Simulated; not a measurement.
# Se4Mo2, PBEsol +U: a self-consistent calculation at fixed positions

Program: an electronic-structure code (development build), plane waves with its own PAW datasets. The cell matches entry 1528933 of the Crystallography Open Database, at 0.973 times its volume per atom.

## Input

Lengths are in Å, energies in eV and positions fractional. Keys for the starting density, mixing and convergence are left out.

```yaml
crystal:
  lattice:
    - [3.261693, 0.0, 0.0]
    - [-3.261694, 5.649426, 0.0]
    - [-1.630847, 0.941571, 6.404491]
  atoms:
    - { symbol: Se, position: [0.7497, 0.12515, 0.249] }
    - { symbol: Se, position: [0.7497, 0.62515, 0.249] }
    - { symbol: Mo, position: [0.3333, 0.33335, 0.0] }
    - { symbol: Mo, position: [0.3333, 0.83335, 0.0] }
    - { symbol: Se, position: [0.5833, 0.20835, 0.75] }
    - { symbol: Se, position: [0.5833, 0.70835, 0.75] }
kpoints:
  mp_grid: { grid: [6, 3, 3], shift: [0.0, 0.0, 0.0] }
magnetization:
  spin_polarized: true
  magnetic_field: 2.39
scf:
  occupations: { method: gaussian, width: 0.1741 }
hamiltonian:
  pseudopotentials: { kind: paw }
  xc: pbesol
  hubbard:
    projectors: all-electron-ortho-atomic
    sites: [{ species: Mo, l: d, u_eff: 0.67 }]
total_charge: -1
basis:
  ecutwfc: 420
```

## Result

- Free energy: -31480.2552 eV per cell, -5246.7092 eV per atom (its zero depends on the PAW datasets)
- Energy extrapolated to zero smearing: -31480.2294 eV per cell
- Valence electrons: 93
- k-points at the start of the run: 28
- Spin: collinear, with every site's spin moment under 0.01 μB

Electrons near each atom are the smooth valence density's integral over a sphere (radii in Å: Se 1.40, Mo 1.40). The spheres may overlap, only waves up to 11 Å⁻¹ are summed, and the values aren't ionic charges.

| Atom | Electrons |
|---|---|
| Se 1 | 15.41 |
| Se 2 | 15.41 |
| Mo 3 | 13.14 |
| Mo 4 | 13.14 |
| Se 5 | 15.40 |
| Se 6 | 15.40 |

Long-wave Fourier components of the smooth valence density, as its integral over the cell times exp(-iG·r), in electrons:

| h k l | d, Å | Re | Im |
|---|---|---|---|
| 0 0 1 | 6.404 | 24.4 | 0.00 |
| 0 0 2 | 3.202 | -28.7 | -0.28 |
| 0 2 0 | 2.795 | -25.2 | -18.7 |
| 1 -2 -1 | 2.795 | -25.2 | -18.7 |
| 1 0 0 | 2.795 | -25.2 | 18.7 |
| 0 2 1 | 2.710 | -17.1 | -5.70 |
| 1 -2 0 | 2.710 | -17.1 | -5.68 |
| 1 0 -1 | 2.710 | -17.1 | 5.70 |
| 0 2 -1 | 2.435 | 3.43 | 26.4 |
| 1 -2 -2 | 2.435 | 3.41 | 26.4 |
| 1 0 1 | 2.435 | 3.43 | -26.4 |
| 0 2 2 | 2.276 | 9.73 | 35.7 |
| 1 -2 1 | 2.276 | 9.73 | 35.7 |
| 1 0 -2 | 2.276 | 9.73 | -35.7 |

This state isn't known to be the ground state.
